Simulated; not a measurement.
# ScN, PBE: a self-consistent calculation at fixed positions

Program: an electronic-structure code (development build), plane waves with its own PAW datasets. The cell is strained, with displaced atoms. It was generated, and needn't be a real material. It carries a charge of +1 e.

## Input

Lengths are in Å, energies in eV and positions fractional. Keys for the starting density, mixing and convergence are left out.

```yaml
crystal:
  lattice:
    - [0.053637, 2.310195, 2.258167]
    - [2.355466, 0.01854, 2.293264]
    - [2.331596, 2.321422, 0.04241]
  atoms:
    - { symbol: Sc, position: [0.035806, 0.973432, 0.019904], spin: 0.5 }
    - { symbol: "N", position: [0.456969, 0.553532, 0.410461], spin: 0.5 }
kpoints:
  mp_grid: { grid: [7, 7, 7], shift: [0.0, 0.5, 0.0] }
magnetization:
  spin_polarized: true
scf:
  occupations: { method: fermi_dirac, width: 0.0287 }
hamiltonian:
  pseudopotentials: { kind: paw }
  xc: pbe
basis:
  ecutwfc: 420
total_charge: 1.0
```

## Result

- Free energy: -2533.3592 eV per cell, -1266.6796 eV per atom (its zero depends on the PAW datasets)
- Energy extrapolated to zero smearing: -2533.3571 eV per cell
- Valence electrons: 15
- k-points at the start of the run: 172
- Spin: collinear
- Total spin moment of the cell: about 1.0 μB

Electrons near each atom are the smooth valence density's integral over a sphere (radii in Å: Sc 1.40, N 1.02). The spheres may overlap, only waves up to 11 Å⁻¹ are summed, and the values aren't ionic charges. The spin moments are the program's own, from other spheres that don't overlap.

| Atom | Electrons | Spin moment, μB |
|---|---|---|
| Sc 1 | 9.68 | 0.05 |
| N 2 | 4.63 | 0.67 |

Long-wave Fourier components of the smooth valence density, as the integral over the cell of the density times exp(-iG·r), in electrons:

| h k l | d, Å | Re | Im |
|---|---|---|---|
| 1 1 1 | 2.691 | 2.94 | -2.53 |
| 0 1 0 | 2.662 | 2.73 | 1.96 |
| 0 0 1 | 2.624 | 3.02 | -2.32 |
| 1 0 0 | 2.608 | 2.55 | -2.05 |
| 0 1 1 | 2.316 | 7.38 | 0.79 |
| 1 0 1 | 2.306 | 6.24 | 0.33 |
| 1 1 0 | 2.253 | 7.17 | -0.44 |
| 1 1 2 | 1.645 | 3.38 | 0.29 |
| 1 2 1 | 1.643 | 4.14 | 0.15 |
| 1 -1 0 | 1.624 | 3.62 | -0.33 |
| 2 1 1 | 1.614 | 3.42 | -0.22 |
| 0 1 -1 | 1.609 | 3.39 | -0.19 |
| 1 0 -1 | 1.588 | 3.83 | -0.61 |
| 1 2 2 | 1.411 | 1.43 | -0.82 |

This state isn't known to be the ground state.
